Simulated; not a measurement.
# Si6Sn2, PBE with spin-orbit coupling: a self-consistent calculation at fixed positions

Program: an electronic-structure code (development build), plane waves with its own PAW datasets. The cell is a known structure type with other elements put in, at an estimated volume. It was generated, and needn't be a real material.

## Input

Lengths are in Å, energies in eV and positions fractional. Keys for the starting density, mixing and convergence are left out.

```yaml
crystal:
  lattice:
    - [5.649251, 0.0, 0.0]
    - [0.0, 4.445312, 0.0]
    - [0.0, 0.0, 4.877495]
  atoms:
    - { symbol: Si, position: [0.0, 0.5, 0.667] }
    - { symbol: Si, position: [0.5, 0.0, 0.333] }
    - { symbol: Sn, position: [0.0, 0.0, 0.333] }
    - { symbol: Sn, position: [0.5, 0.5, 0.667] }
    - { symbol: Si, position: [0.25, 0.0, 0.833] }
    - { symbol: Si, position: [0.75, 0.0, 0.833] }
    - { symbol: Si, position: [0.75, 0.5, 0.167] }
    - { symbol: Si, position: [0.25, 0.5, 0.167] }
kpoints:
  mp_grid: { grid: [3, 4, 4], shift: [0.0, 0.0, 0.0] }
magnetization:
  noncollinear: true
  spin_orbit: true
scf:
  occupations: { method: fermi_dirac, width: 0.0601 }
hamiltonian:
  pseudopotentials: { kind: paw_fr }
  xc: pbe
basis:
  ecutwfc: 420
```

## Result

- Free energy: -15861.5210 eV per cell, -1982.6901 eV per atom (its zero depends on the PAW datasets)
- Energy extrapolated to zero smearing: -15861.5017 eV per cell
- Valence electrons: 52
- k-points at the start of the run: 18
- Spin: spinor wavefunctions, with every site's spin moment under 0.01 μB

Electrons near each atom are the smooth valence density's integral over a sphere (radii in Å: Si 1.40, Sn 1.40). The spheres may overlap, only waves up to 11 Å⁻¹ are summed, and the values aren't ionic charges.

| Atom | Electrons |
|---|---|
| Si 1 | 3.41 |
| Si 2 | 3.41 |
| Sn 3 | 12.57 |
| Sn 4 | 12.57 |
| Si 5 | 3.41 |
| Si 6 | 3.41 |
| Si 7 | 3.41 |
| Si 8 | 3.41 |

Long-wave Fourier components of the smooth valence density, as its integral over the cell times exp(-iG·r), in electrons:

| h k l | d, Å | Re | Im |
|---|---|---|---|
| 0 0 1 | 4.878 | -8.55 | 0.00 |
| 1 0 1 | 3.692 | 0.00 | -13.6 |
| 1 0 -1 | 3.692 | 0.00 | 13.6 |
| 1 1 0 | 3.493 | 15.3 | 0.00 |
| 1 -1 0 | 3.493 | 15.3 | 0.00 |
| 0 1 1 | 3.285 | 0.00 | -12.9 |
| 0 1 -1 | 3.285 | 0.00 | 12.9 |
| 1 1 1 | 2.840 | -6.83 | 0.00 |
| 1 1 -1 | 2.840 | -6.83 | 0.00 |
| 1 -1 1 | 2.840 | -6.83 | 0.00 |
| 1 -1 -1 | 2.840 | -6.83 | 0.00 |
| 2 0 0 | 2.825 | 13.7 | 0.00 |
| 2 0 1 | 2.444 | -7.96 | 0.00 |
| 2 0 -1 | 2.444 | -7.96 | 0.00 |

This state isn't known to be the ground state.
